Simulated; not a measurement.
# Au5Sr, r2SCAN: a self-consistent calculation at fixed positions

Program: an electronic-structure code (development build), plane waves with its own PAW datasets. The cell is a known structure type with other elements put in, at an estimated volume. It was generated, and needn't be a real material.

## Input

Lengths are in Å, energies in eV and positions fractional. Keys for the starting density, mixing and convergence are left out.

```yaml
crystal:
  lattice:
    - [2.904757, 5.031183, 0.0]
    - [-2.904757, 5.031183, 0.0]
    - [0.0, 0.0, 4.741233]
  atoms:
    - { symbol: Au, position: [0.3333, 0.3334, 0.0] }
    - { symbol: Au, position: [0.6666, 0.6667, 0.0] }
    - { symbol: Au, position: [0.5, 0.5, 0.5] }
    - { symbol: Au, position: [0.5, 0.0, 0.5] }
    - { symbol: Au, position: [0.0, 0.5, 0.5] }
    - { symbol: Sr, position: [0.0, 0.0, 0.0] }
kpoints:
  mp_grid: { grid: [4, 4, 4], shift: [0.0, 0.0, 0.0] }
magnetization:
  spin_polarized: false
scf:
  occupations: { method: fermi_dirac }
  lower_state_search: "off"
hamiltonian:
  pseudopotentials: { kind: paw }
  xc: r2scan
basis:
  ecutwfc: 500
```

## Result

- Free energy: -69375.3163 eV per cell, -11562.5527 eV per atom (its zero depends on the PAW datasets)
- Energy extrapolated to zero smearing: -69375.2757 eV per cell
- Valence electrons: 105
- k-points at the start of the run: 21
- Spin: not polarised

Electrons near each atom are the smooth valence density's integral over a sphere (radii in Å: Au 1.40, Sr 1.40). The spheres may overlap, only waves up to 11 Å⁻¹ are summed, and the values aren't ionic charges.

| Atom | Electrons |
|---|---|
| Au 1 | 17.81 |
| Au 2 | 17.81 |
| Au 3 | 17.80 |
| Au 4 | 17.80 |
| Au 5 | 17.80 |
| Sr 6 | 7.93 |

Long-wave Fourier components of the smooth valence density, as its integral over the cell times exp(-iG·r), in electrons:

| h k l | d, Å | Re | Im |
|---|---|---|---|
| 0 1 0 | 5.031 | -24.7 | 0.01 |
| 1 0 0 | 5.031 | -24.7 | -0.01 |
| 1 1 0 | 5.031 | -24.7 | 0.00 |
| 0 0 1 | 4.741 | -8.59 | 0.00 |
| 0 1 1 | 3.450 | 5.31 | 0.00 |
| 0 1 -1 | 3.450 | 5.31 | 0.00 |
| 1 0 1 | 3.450 | 5.31 | 0.00 |
| 1 0 -1 | 3.450 | 5.31 | 0.00 |
| 1 1 1 | 3.450 | 5.32 | 0.00 |
| 1 1 -1 | 3.450 | 5.32 | 0.00 |
| 1 -1 0 | 2.905 | 15.7 | 0.01 |
| 1 2 0 | 2.905 | 15.7 | -0.01 |
| 2 1 0 | 2.905 | 15.7 | 0.01 |
| 0 2 0 | 2.516 | 23.2 | 0.01 |

This state isn't known to be the ground state.
